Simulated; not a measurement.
# Nb2Cr4, r2SCAN: a self-consistent calculation at fixed positions

Program: an electronic-structure code (development build), plane waves with its own PAW datasets. The cell is strained, with displaced atoms. It was generated, and needn't be a real material.

## Input

Lengths are in Å, energies in eV and positions fractional. Keys for the starting density, mixing and convergence are left out.

```yaml
crystal:
  lattice:
    - [0.018245, 3.485506, 3.68667]
    - [3.528673, 0.049768, 3.655147]
    - [3.480137, 3.405447, 0.098305]
  atoms:
    - { symbol: Nb, position: [0.023504, 0.946461, 0.029365] }
    - { symbol: Nb, position: [0.261201, 0.27472, 0.230478] }
    - { symbol: Cr, position: [0.620386, 0.626971, 0.626842] }
    - { symbol: Cr, position: [0.094856, 0.638888, 0.63344] }
    - { symbol: Cr, position: [0.638579, 0.631848, 0.153921] }
    - { symbol: Cr, position: [0.575563, 0.139324, 0.601268] }
kpoints:
  mp_grid: { grid: [5, 5, 5], shift: [0.5, 0.5, 0.5] }
magnetization:
  spin_polarized: false
scf:
  occupations: { method: fermi_dirac, width: 0.0935 }
  lower_state_search: "off"
hamiltonian:
  pseudopotentials: { kind: paw }
  xc: r2scan
basis:
  ecutwfc: 500
```

## Result

- Free energy: -22656.0154 eV per cell, -3776.0026 eV per atom (its zero depends on the PAW datasets)
- Energy extrapolated to zero smearing: -22655.9280 eV per cell
- Valence electrons: 82
- k-points at the start of the run: 63
- Spin: not polarised

Electrons near each atom are the smooth valence density's integral over a sphere (radii in Å: Nb 1.40, Cr 1.40). The spheres may overlap, only waves up to 11 Å⁻¹ are summed, and the values aren't ionic charges.

| Atom | Electrons |
|---|---|
| Nb 1 | 11.37 |
| Nb 2 | 11.38 |
| Cr 3 | 13.89 |
| Cr 4 | 13.86 |
| Cr 5 | 13.92 |
| Cr 6 | 13.85 |

Long-wave Fourier components of the smooth valence density, as its integral over the cell times exp(-iG·r), in electrons:

| h k l | d, Å | Re | Im |
|---|---|---|---|
| 1 1 1 | 4.114 | -4.14 | -6.68 |
| 1 0 0 | 4.089 | -7.75 | 4.73 |
| 0 1 0 | 4.039 | -8.27 | 10.3 |
| 0 0 1 | 3.966 | -7.96 | 3.18 |
| 1 1 0 | 3.619 | -4.52 | 3.17 |
| 0 1 1 | 3.495 | -0.08 | 1.29 |
| 1 0 1 | 3.419 | 5.64 | -2.35 |
| 1 2 1 | 2.538 | 10.2 | -4.96 |
| 2 1 1 | 2.533 | 8.49 | -1.97 |
| 1 0 -1 | 2.490 | 10.7 | -1.96 |
| 1 -1 0 | 2.455 | 10.7 | -7.32 |
| 0 1 -1 | 2.441 | 9.68 | 1.63 |
| 1 1 2 | 2.433 | 10.0 | 6.92 |
| 2 2 1 | 2.196 | 18.5 | -7.13 |

This state isn't known to be the ground state.
